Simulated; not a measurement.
# Cl6Br2SbI3, PBEsol: a self-consistent calculation at fixed positions

Program: an electronic-structure code (development build), plane waves with its own PAW datasets. The cell is a known structure type with other elements put in, at an estimated volume, with no exact symmetry. It was generated, and needn't be a real material.

## Input

Lengths are in Å, energies in eV and positions fractional. Keys for the starting density, mixing and convergence are left out.

```yaml
crystal:
  lattice:
    - [6.86227003, -0.00509833, 6.621e-05]
    - [1.06606644, 6.86102485, -0.01128768]
    - [0.91026834, 0.11113753, 7.33602167]
  atoms:
    - { symbol: Cl, position: [0.720009, 0.68689, 0.444116] }
    - { symbol: Cl, position: [0.281196, 0.313758, 0.552378] }
    - { symbol: Cl, position: [0.84126, 0.226832, 0.493923] }
    - { symbol: Cl, position: [0.156138, 0.771781, 0.502701] }
    - { symbol: Br, position: [0.493982, 0.24024, 0.908819] }
    - { symbol: Br, position: [0.51796, 0.753928, 0.090802] }
    - { symbol: Sb, position: [0.008402, 0.503705, 0.502192] }
    - { symbol: I, position: [0.656023, 0.233911, 0.156519] }
    - { symbol: I, position: [0.338277, 0.769843, 0.82619] }
    - { symbol: I, position: [0.985721, 0.99461, 0.00421] }
    - { symbol: Cl, position: [0.104623, 0.48246, 0.206972] }
    - { symbol: Cl, position: [0.902214, 0.525444, 0.79818] }
kpoints:
  mp_grid: { grid: [3, 3, 3], shift: [0.0, 0.0, 0.5] }
magnetization:
  spin_polarized: false
scf:
  occupations: { method: fermi_dirac, width: 0.011 }
  lower_state_search: "off"
hamiltonian:
  pseudopotentials: { kind: paw }
  xc: pbesol
basis:
  ecutwfc: 420
```

## Result

- Free energy: -40545.2212 eV per cell, -3378.7684 eV per atom (its zero depends on the PAW datasets)
- Energy extrapolated to zero smearing: -40545.2212 eV per cell
- Valence electrons: 122
- k-points at the start of the run: 14
- Spin: not polarised

Electrons near each atom are the smooth valence density's integral over a sphere (radii in Å: Cl 1.28, Br 1.40, Sb 1.40, I 1.40). The spheres may overlap, only waves up to 11 Å⁻¹ are summed, and the values aren't ionic charges.

| Atom | Electrons |
|---|---|
| Cl 1 | 6.28 |
| Cl 2 | 6.34 |
| Cl 3 | 6.23 |
| Cl 4 | 6.30 |
| Br 5 | 6.24 |
| Br 6 | 6.07 |
| Sb 7 | 13.87 |
| I 8 | 15.19 |
| I 9 | 15.05 |
| I 10 | 15.05 |
| Cl 11 | 6.33 |
| Cl 12 | 6.31 |

Long-wave Fourier components of the smooth valence density, as its integral over the cell times exp(-iG·r), in electrons:

| h k l | d, Å | Re | Im |
|---|---|---|---|
| 0 0 1 | 7.336 | 6.92 | 0.31 |
| 0 1 0 | 6.861 | -9.29 | 1.11 |
| 1 0 0 | 6.733 | 14.4 | 0.70 |
| 1 0 1 | 5.286 | 1.97 | 2.89 |
| 1 1 0 | 5.213 | 13.1 | 3.35 |
| 0 1 1 | 5.045 | 10.7 | -0.89 |
| 0 1 -1 | 4.978 | 42.9 | -0.95 |
| 1 0 -1 | 4.689 | -32.1 | 3.22 |
| 1 -1 0 | 4.481 | -26.0 | 0.36 |
| 1 1 1 | 4.472 | 41.5 | 1.53 |
| 1 1 -1 | 4.056 | 16.8 | 1.29 |
| 1 -1 1 | 3.951 | 9.22 | -2.12 |
| 1 -1 -1 | 3.709 | 7.49 | 0.95 |
| 0 0 2 | 3.668 | 21.8 | -1.52 |

This state isn't known to be the ground state.
